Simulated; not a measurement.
# GeBaGaH, PBE: a self-consistent calculation at fixed positions

Program: an electronic-structure code (development build), plane waves with its own PAW datasets. The cell is strained, with displaced atoms. It was generated, and needn't be a real material.

## Input

Lengths are in Å, energies in eV and positions fractional. Keys for the starting density, mixing and convergence are left out.

```yaml
crystal:
  lattice:
    - [2.239126, 3.901412, -0.045955]
    - [-2.231944, 3.897266, -0.019995]
    - [-0.031082, -0.045588, 5.286004]
  atoms:
    - { symbol: Ge, position: [0.344978, 0.344769, 0.415224] }
    - { symbol: Ba, position: [0.007789, 0.964013, 0.02221] }
    - { symbol: Ga, position: [0.680708, 0.692176, 0.581172] }
    - { symbol: H, position: [0.699527, 0.64425, 0.886741] }
kpoints:
  mp_grid: { grid: [5, 5, 4], shift: [0.0, 0.0, 0.0] }
magnetization:
  spin_polarized: false
scf:
  occupations: { method: fermi_dirac }
  lower_state_search: "off"
hamiltonian:
  pseudopotentials: { kind: paw }
  xc: pbe
basis:
  ecutwfc: 420
```

## Result

- Free energy: -14045.1369 eV per cell, -3511.2842 eV per atom (its zero depends on the PAW datasets)
- Energy extrapolated to zero smearing: -14045.1347 eV per cell
- Valence electrons: 38
- k-points at the start of the run: 51
- Spin: not polarised

Electrons near each atom are the smooth valence density's integral over a sphere (radii in Å: Ge 1.40, Ba 1.40, Ga 1.40, H 0.66). The spheres may overlap, only waves up to 11 Å⁻¹ are summed, and the values aren't ionic charges.

| Atom | Electrons |
|---|---|
| Ge 1 | 12.81 |
| Ba 2 | 7.39 |
| Ga 3 | 12.03 |
| H 4 | 0.69 |

Long-wave Fourier components of the smooth valence density, as its integral over the cell times exp(-iG·r), in electrons:

| h k l | d, Å | Re | Im |
|---|---|---|---|
| 0 0 1 | 5.285 | -13.1 | -1.05 |
| 1 1 0 | 3.899 | -6.79 | 3.17 |
| 1 0 0 | 3.881 | -5.81 | 0.67 |
| 0 1 0 | 3.876 | -5.51 | 2.18 |
| 1 1 -1 | 3.163 | 3.69 | 0.13 |
| 1 0 -1 | 3.157 | 20.6 | -0.22 |
| 0 1 1 | 3.128 | 2.16 | 1.18 |
| 0 1 -1 | 3.123 | 19.5 | 0.27 |
| 1 1 1 | 3.112 | 20.4 | -3.98 |
| 1 0 1 | 3.101 | 2.82 | 0.34 |
| 0 0 2 | 2.643 | 11.3 | 0.53 |
| 2 1 0 | 2.249 | 17.0 | -4.16 |
| 1 2 0 | 2.245 | 16.7 | -4.04 |
| 1 -1 0 | 2.235 | 17.4 | -0.08 |

This state isn't known to be the ground state.
